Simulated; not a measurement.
# Ga8Si, PBE: a self-consistent calculation at fixed positions

Program: an electronic-structure code (development build), plane waves with its own PAW datasets. The cell is a crystal's, with a point defect. It was generated, and needn't be a real material.

## Input

Lengths are in Å, energies in eV and positions fractional. Keys for the starting density, mixing and convergence are left out.

```yaml
crystal:
  lattice:
    - [2.2543, 4.118805, 4.703107]
    - [2.368754, -4.161102, -0.021461]
    - [2.236141, 4.057426, -4.642002]
  atoms:
    - { symbol: Ga, position: [0.103364, 0.842774, 0.021742] }
    - { symbol: Ga, position: [0.630528, 0.81493, 0.521377] }
    - { symbol: Ga, position: [0.476032, 0.603877, 0.887081] }
    - { symbol: Ga, position: [0.970227, 0.634553, 0.376396] }
    - { symbol: Ga, position: [0.370845, 0.172462, 0.467321] }
    - { symbol: Ga, position: [0.890975, 0.132803, 0.973734] }
    - { symbol: Ga, position: [0.056078, 0.341308, 0.625696] }
    - { symbol: Ga, position: [0.527498, 0.324916, 0.088457] }
    - { symbol: Si, position: [0.314169, 0.599774, 0.351863] }
kpoints:
  mp_grid: { grid: [3, 5, 3], shift: [0.0, 0.5, 0.0] }
magnetization:
  spin_polarized: false
scf:
  occupations: { method: fermi_dirac }
  lower_state_search: "off"
hamiltonian:
  pseudopotentials: { kind: paw }
  xc: pbe
basis:
  ecutwfc: 420
```

## Result

- Free energy: -30896.8203 eV per cell, -3432.9800 eV per atom (its zero depends on the PAW datasets)
- Energy extrapolated to zero smearing: -30896.7493 eV per cell
- Valence electrons: 108
- k-points at the start of the run: 23
- Spin: not polarised

Electrons near each atom are the smooth valence density's integral over a sphere (radii in Å: Ga 1.40, Si 1.40). The spheres may overlap, only waves up to 11 Å⁻¹ are summed, and the values aren't ionic charges.

| Atom | Electrons |
|---|---|
| Ga 1 | 11.92 |
| Ga 2 | 12.23 |
| Ga 3 | 11.99 |
| Ga 4 | 12.07 |
| Ga 5 | 12.16 |
| Ga 6 | 11.92 |
| Ga 7 | 11.97 |
| Ga 8 | 12.07 |
| Si 9 | 3.81 |

Long-wave Fourier components of the smooth valence density, as its integral over the cell times exp(-iG·r), in electrons:

| h k l | d, Å | Re | Im |
|---|---|---|---|
| 1 0 0 | 6.083 | 0.56 | -3.90 |
| 0 0 1 | 6.024 | 0.55 | -1.28 |
| 1 0 -1 | 4.672 | 0.37 | 3.09 |
| 1 -1 0 | 4.277 | 9.72 | 0.49 |
| 0 1 -1 | 4.245 | 0.41 | -1.96 |
| 1 -1 1 | 4.123 | -22.3 | 1.07 |
| 0 1 0 | 4.079 | -5.50 | -1.38 |
| 1 0 1 | 3.974 | -0.08 | 2.46 |
| 2 -1 0 | 3.111 | -35.9 | 3.17 |
| 1 -1 -1 | 3.077 | 31.0 | -8.56 |
| 0 1 -2 | 3.072 | 33.7 | 2.93 |
| 1 1 -1 | 3.069 | 38.6 | 2.40 |
| 2 0 0 | 3.042 | 35.2 | -1.95 |
| 0 0 2 | 3.012 | 39.6 | 3.61 |

This state isn't known to be the ground state.
